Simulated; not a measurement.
# BaBr2CoO5, HSE06: a self-consistent calculation at fixed positions

Program: an electronic-structure code (development build), plane waves with its own PAW datasets. The cell is a known structure type with other elements put in, at an estimated volume. It was generated, and needn't be a real material.

## Input

Lengths are in Å, energies in eV and positions fractional. Keys for the starting density, mixing and convergence are left out.

```yaml
crystal:
  lattice:
    - [0.0, 5.905201, 0.0]
    - [3.824427, 0.0, 0.0]
    - [1.912214, 2.9526, -5.863443]
  atoms:
    - { symbol: Ba, position: [0.0, 0.0, 0.0] }
    - { symbol: Br, position: [0.7036, 0.2036, 0.5928] }
    - { symbol: Br, position: [0.2964, 0.7964, 0.4072] }
    - { symbol: Co, position: [0.5, 0.5, 0.0] }
    - { symbol: O, position: [0.5, 0.0, 0.0] }
    - { symbol: O, position: [0.109, 0.351, 0.298] }
    - { symbol: O, position: [0.593, 0.351, 0.298] }
    - { symbol: O, position: [0.891, 0.649, 0.702] }
    - { symbol: O, position: [0.407, 0.649, 0.702] }
kpoints:
  mp_grid: { grid: [2, 4, 2], shift: [0, 0, 0] }
magnetization:
  spin_polarized: false
scf:
  occupations: { method: fermi_dirac }
hamiltonian:
  pseudopotentials: { kind: paw }
  xc: hse06
basis:
  ecutwfc: 420
```

## Result

The hybrid ran on the mesh above. Its free energy and density were then corrected to a 4×5×3 mesh, by adding the change that a PBE run showed between the two meshes.

- Free energy: -19469.2242 eV per cell, -2163.2471 eV per atom (its zero depends on the PAW datasets)
- Valence electrons: 71
- k-points at the start of the run: 9
- Spin: not polarised

Electrons near each atom are the smooth valence density's integral over a sphere (radii in Å: Ba 1.40, Br 1.40, Co 1.39, O 0.95). The spheres may overlap, only waves up to 11 Å⁻¹ are summed, and the values aren't ionic charges.

| Atom | Electrons |
|---|---|
| Ba 1 | 7.30 |
| Br 2 | 5.73 |
| Br 3 | 5.73 |
| Co 4 | 16.67 |
| O 5 | 5.63 |
| O 6 | 5.43 |
| O 7 | 5.43 |
| O 8 | 5.43 |
| O 9 | 5.43 |

Long-wave Fourier components of the smooth valence density, as its integral over the cell times exp(-iG·r), in electrons:

| h k l | d, Å | Re | Im |
|---|---|---|---|
| 0 0 1 | 5.863 | 12.5 | 0.00 |
| 1 0 0 | 5.274 | -17.5 | 0.00 |
| 1 0 1 | 5.274 | -17.5 | 0.00 |
| 0 1 0 | 3.636 | -13.6 | 0.00 |
| 0 1 1 | 3.636 | -13.6 | 0.00 |
| 1 0 2 | 3.260 | -8.08 | 0.00 |
| 1 0 -1 | 3.260 | -8.08 | 0.00 |
| 1 1 1 | 3.210 | 6.98 | 0.00 |
| 1 -1 0 | 3.210 | 6.98 | 0.00 |
| 2 0 1 | 2.953 | 7.63 | 0.00 |
| 0 0 2 | 2.932 | 7.60 | 0.00 |
| 1 -1 -1 | 2.816 | 14.4 | 0.00 |
| 1 1 0 | 2.816 | 14.4 | 0.00 |
| 1 1 2 | 2.816 | 14.4 | 0.00 |

This state isn't known to be the ground state.
